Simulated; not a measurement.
# ScCsS2, PBE: a self-consistent calculation at fixed positions

Program: an electronic-structure code (development build), plane waves with its own PAW datasets. The cell is a known structure type with other elements put in, then strained and with its atoms displaced. It was generated, and needn't be a real material.

## Input

Lengths are in Å, energies in eV and positions fractional. Keys for the starting density, mixing and convergence are left out.

```yaml
crystal:
  lattice:
    - [3.935614, 0.020173, 0.047438]
    - [-1.950337, 3.40473, -0.022737]
    - [-1.874407, 1.130279, 7.331695]
  atoms:
    - { symbol: Sc, position: [0.427742, 0.419555, 0.504477] }
    - { symbol: Cs, position: [0.00875, 0.916423, 0.029177] }
    - { symbol: S, position: [0.246935, 0.805613, 0.725103] }
    - { symbol: S, position: [0.803866, 0.216169, 0.307543] }
kpoints:
  mp_grid: { grid: [5, 5, 3], shift: [0.0, 0.5, 0.5] }
magnetization:
  spin_polarized: false
scf:
  occupations: { method: fermi_dirac }
  lower_state_search: "off"
hamiltonian:
  pseudopotentials: { kind: paw }
  xc: pbe
basis:
  ecutwfc: 420
```

## Result

- Free energy: -9616.2310 eV per cell, -2404.0577 eV per atom (its zero depends on the PAW datasets)
- Energy extrapolated to zero smearing: -9616.2310 eV per cell
- Valence electrons: 32
- k-points at the start of the run: 38
- Spin: not polarised

Electrons near each atom are the smooth valence density's integral over a sphere (radii in Å: Sc 1.40, Cs 1.40, S 1.32). The spheres may overlap, only waves up to 11 Å⁻¹ are summed, and the values aren't ionic charges.

| Atom | Electrons |
|---|---|
| Sc 1 | 9.44 |
| Cs 2 | 6.80 |
| S 3 | 5.35 |
| S 4 | 5.43 |

Long-wave Fourier components of the smooth valence density, as its integral over the cell times exp(-iG·r), in electrons:

| h k l | d, Å | Re | Im |
|---|---|---|---|
| 0 0 1 | 7.354 | -5.26 | -0.74 |
| 0 0 2 | 3.677 | 5.05 | -0.65 |
| 1 0 0 | 3.395 | -1.21 | -3.41 |
| 0 1 0 | 3.374 | -0.90 | -1.61 |
| 1 -1 -1 | 3.345 | -4.68 | -1.28 |
| 1 -1 0 | 3.263 | 4.13 | -1.76 |
| 0 1 1 | 3.262 | 3.17 | 5.35 |
| 1 0 -1 | 3.251 | 3.26 | 3.95 |
| 1 0 1 | 2.937 | 12.9 | 0.62 |
| 0 1 -1 | 2.903 | 11.7 | 5.04 |
| 1 -1 -2 | 2.865 | 13.6 | 0.02 |
| 1 -1 1 | 2.717 | -1.13 | -1.73 |
| 0 1 2 | 2.701 | -1.83 | -2.46 |
| 1 0 -2 | 2.678 | -1.33 | -2.09 |

This state isn't known to be the ground state.
